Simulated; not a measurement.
# Na4HgF2, BLYP: a self-consistent calculation at fixed positions

Program: an electronic-structure code (development build), plane waves with its own PAW datasets. The cell is a known structure type with other elements put in, then strained and with its atoms displaced. It was generated, and needn't be a real material.

## Input

Lengths are in Å, energies in eV and positions fractional. Keys for the starting density, mixing and convergence are left out.

```yaml
crystal:
  lattice:
    - [4.74325, -0.047496, 0.047152]
    - [-2.412757, 4.236664, -0.02373]
    - [0.107286, -2.808908, 8.145217]
  atoms:
    - { symbol: Na, position: [0.204237, 0.389963, 0.612221] }
    - { symbol: Na, position: [0.80738, 0.634703, 0.38782] }
    - { symbol: Hg, position: [0.01007, 0.994187, 0.004989] }
    - { symbol: F, position: [0.125216, 0.218883, 0.286018] }
    - { symbol: F, position: [0.908017, 0.827385, 0.717259] }
    - { symbol: Na, position: [0.389065, 0.833057, 0.216048] }
    - { symbol: Na, position: [0.614731, 0.221638, 0.81343] }
kpoints:
  mp_grid: { grid: [5, 5, 3], shift: [0.5, 0.5, 0.5] }
magnetization:
  spin_polarized: false
scf:
  occupations: { method: fermi_dirac, width: 0.1011 }
  lower_state_search: "off"
hamiltonian:
  pseudopotentials: { kind: paw }
  xc: blyp
basis:
  ecutwfc: 420
```

## Result

- Free energy: -21422.2924 eV per cell, -3060.3275 eV per atom (its zero depends on the PAW datasets)
- Energy extrapolated to zero smearing: -21422.2556 eV per cell
- Valence electrons: 70
- k-points at the start of the run: 38
- Spin: not polarised

Electrons near each atom are the smooth valence density's integral over a sphere (radii in Å: Na 1.40, Hg 1.40, F 0.96). The spheres may overlap, only waves up to 11 Å⁻¹ are summed, and the values aren't ionic charges.

| Atom | Electrons |
|---|---|
| Na 1 | 8.19 |
| Na 2 | 8.20 |
| Hg 3 | 18.59 |
| F 4 | 6.65 |
| F 5 | 6.64 |
| Na 6 | 8.23 |
| Na 7 | 8.22 |

Long-wave Fourier components of the smooth valence density, as its integral over the cell times exp(-iG·r), in electrons:

| h k l | d, Å | Re | Im |
|---|---|---|---|
| 0 0 1 | 8.144 | 7.98 | -1.02 |
| 0 1 -1 | 4.151 | 15.7 | 0.44 |
| 1 -1 0 | 4.097 | 19.6 | -2.91 |
| 0 0 2 | 4.072 | -5.32 | 1.49 |
| 1 0 0 | 4.053 | 18.4 | -2.01 |
| 0 1 0 | 3.982 | 13.7 | -0.06 |
| 1 -1 1 | 3.965 | 8.70 | -2.20 |
| 1 0 -1 | 3.865 | 13.7 | -0.10 |
| 0 1 -2 | 3.467 | 2.06 | 1.66 |
| 1 0 1 | 3.430 | -2.07 | 0.82 |
| 1 -1 -1 | 3.415 | -0.71 | -3.80 |
| 1 -1 2 | 3.198 | 28.1 | -2.19 |
| 0 1 1 | 3.191 | 28.5 | -2.73 |
| 1 0 -2 | 3.114 | 28.4 | 2.74 |

This state isn't known to be the ground state.
